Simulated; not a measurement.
# Ge3Lu3Ag3, PBE: a self-consistent calculation at fixed positions

Program: an electronic-structure code (development build), plane waves with its own PAW datasets. The cell is a known structure type with other elements put in, then strained and with its atoms displaced. It was generated, and needn't be a real material.

## Input

Lengths are in Å, energies in eV and positions fractional. Keys for the starting density, mixing and convergence are left out.

```yaml
crystal:
  lattice:
    - [6.884465, -0.187288, 0.101819]
    - [-3.604429, 6.31325, 0.079495]
    - [0.059752, 0.088367, 4.201943]
  atoms:
    - { symbol: Ge, position: [0.98057, 0.983846, 0.98031] }
    - { symbol: Lu, position: [0.588547, 0.005547, 0.986785] }
    - { symbol: Lu, position: [0.412535, 0.413705, 0.999248] }
    - { symbol: Lu, position: [0.991706, 0.573115, 0.004094] }
    - { symbol: Ge, position: [0.334403, 0.665718, 0.503839] }
    - { symbol: Ge, position: [0.669926, 0.32694, 0.50413] }
    - { symbol: Ag, position: [0.249515, 0.993798, 0.507805] }
    - { symbol: Ag, position: [0.750658, 0.754531, 0.47856] }
    - { symbol: Ag, position: [0.009877, 0.24278, 0.49548] }
kpoints:
  mp_grid: { grid: [3, 3, 4], shift: [0.5, 0.0, 0.5] }
magnetization:
  spin_polarized: false
scf:
  occupations: { method: gaussian, width: 0.0109 }
  lower_state_search: "off"
hamiltonian:
  pseudopotentials: { kind: paw }
  xc: pbe
basis:
  ecutwfc: 420
```

## Result

- Free energy: -79858.8532 eV per cell, -8873.2059 eV per atom (its zero depends on the PAW datasets)
- Energy extrapolated to zero smearing: -79858.8532 eV per cell
- Valence electrons: 174
- k-points at the start of the run: 18
- Spin: not polarised

Electrons near each atom are the smooth valence density's integral over a sphere (radii in Å: Ge 1.40, Lu 1.40, Ag 1.40). The spheres may overlap, only waves up to 11 Å⁻¹ are summed, and the values aren't ionic charges.

| Atom | Electrons |
|---|---|
| Ge 1 | 13.11 |
| Lu 2 | 22.85 |
| Lu 3 | 22.81 |
| Lu 4 | 22.85 |
| Ge 5 | 13.13 |
| Ge 6 | 13.13 |
| Ag 7 | 18.19 |
| Ag 8 | 18.23 |
| Ag 9 | 18.19 |

Long-wave Fourier components of the smooth valence density, as the integral over the cell of the density times exp(-iG·r), in electrons:

| h k l | d, Å | Re | Im |
|---|---|---|---|
| 0 1 0 | 6.209 | 1.76 | -0.73 |
| 1 -1 0 | 6.158 | 1.19 | 1.43 |
| 1 0 0 | 5.881 | 1.44 | 1.93 |
| 0 0 1 | 4.198 | 3.23 | 1.49 |
| 1 -2 0 | 3.634 | -4.54 | 5.77 |
| 0 1 1 | 3.549 | -6.74 | 2.44 |
| 1 0 1 | 3.495 | -4.62 | 1.91 |
| 1 -1 1 | 3.478 | -6.95 | -1.92 |
| 1 1 0 | 3.464 | -6.11 | 9.35 |
| 1 -1 -1 | 3.459 | -7.12 | 1.58 |
| 2 -1 0 | 3.437 | -3.03 | -7.57 |
| 0 1 -1 | 3.410 | -9.85 | -4.63 |
| 1 0 -1 | 3.344 | -7.64 | 4.30 |
| 0 2 0 | 3.104 | 22.5 | 2.40 |

This state isn't known to be the ground state.
